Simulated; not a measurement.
# CuPO4, r2SCAN: a self-consistent calculation at fixed positions

Program: an electronic-structure code (development build), plane waves with its own PAW datasets. The cell is a known structure type with other elements put in, at an estimated volume. It was generated, and needn't be a real material.

## Input

Lengths are in Å, energies in eV and positions fractional. Keys for the starting density, mixing and convergence are left out.

```yaml
crystal:
  lattice:
    - [3.84951357, 0.0, 0.0]
    - [0.0, 2.51351839, 0.0]
    - [0.18363959, 0.0, 4.04394593]
  atoms:
    - { symbol: Cu, position: [0.0, 0.0, 0.0] }
    - { symbol: P, position: [0.5, 0.5, 0.5] }
    - { symbol: O, position: [0.69, 0.0, 0.33] }
    - { symbol: O, position: [0.31, 0.0, 0.67] }
    - { symbol: O, position: [0.774, 0.5, 0.814] }
    - { symbol: O, position: [0.226, 0.5, 0.186] }
kpoints:
  mp_grid: { grid: [5, 7, 5], shift: [0.0, 0.5, 0.0] }
magnetization:
  spin_polarized: false
scf:
  occupations: { method: fermi_dirac, width: 0.0163 }
  lower_state_search: "off"
hamiltonian:
  pseudopotentials: { kind: paw }
  xc: r2scan
basis:
  ecutwfc: 500
```

## Result

- Free energy: -9657.2852 eV per cell, -1609.5475 eV per atom (its zero depends on the PAW datasets)
- Energy extrapolated to zero smearing: -9657.2833 eV per cell
- Valence electrons: 48
- k-points at the start of the run: 52
- Spin: not polarised

Electrons near each atom are the smooth valence density's integral over a sphere (radii in Å: Cu 1.40, P 1.39, O 0.95). The spheres may overlap, only waves up to 11 Å⁻¹ are summed, and the values aren't ionic charges.

| Atom | Electrons |
|---|---|
| Cu 1 | 22.58 |
| P 2 | 10.66 |
| O 3 | 6.29 |
| O 4 | 6.29 |
| O 5 | 6.11 |
| O 6 | 6.11 |

Long-wave Fourier components of the smooth valence density, as its integral over the cell times exp(-iG·r), in electrons:

| h k l | d, Å | Re | Im |
|---|---|---|---|
| 0 0 1 | 4.044 | 12.6 | 0.00 |
| 1 0 0 | 3.846 | 11.2 | 0.00 |
| 1 0 1 | 2.852 | 16.5 | 0.00 |
| 1 0 -1 | 2.726 | 17.8 | 0.00 |
| 0 1 0 | 2.514 | 12.3 | 0.00 |
| 0 1 1 | 2.135 | 6.46 | 0.00 |
| 0 1 -1 | 2.135 | 6.46 | 0.00 |
| 1 1 0 | 2.104 | 8.79 | 0.00 |
| 1 -1 0 | 2.104 | 8.79 | 0.00 |
| 0 0 2 | 2.022 | 4.18 | 0.00 |
| 2 0 0 | 1.923 | 1.49 | 0.00 |
| 1 1 1 | 1.886 | 21.3 | 0.00 |
| 1 -1 1 | 1.886 | 21.3 | 0.00 |
| 1 1 -1 | 1.848 | 1.47 | 0.00 |

This state isn't known to be the ground state.
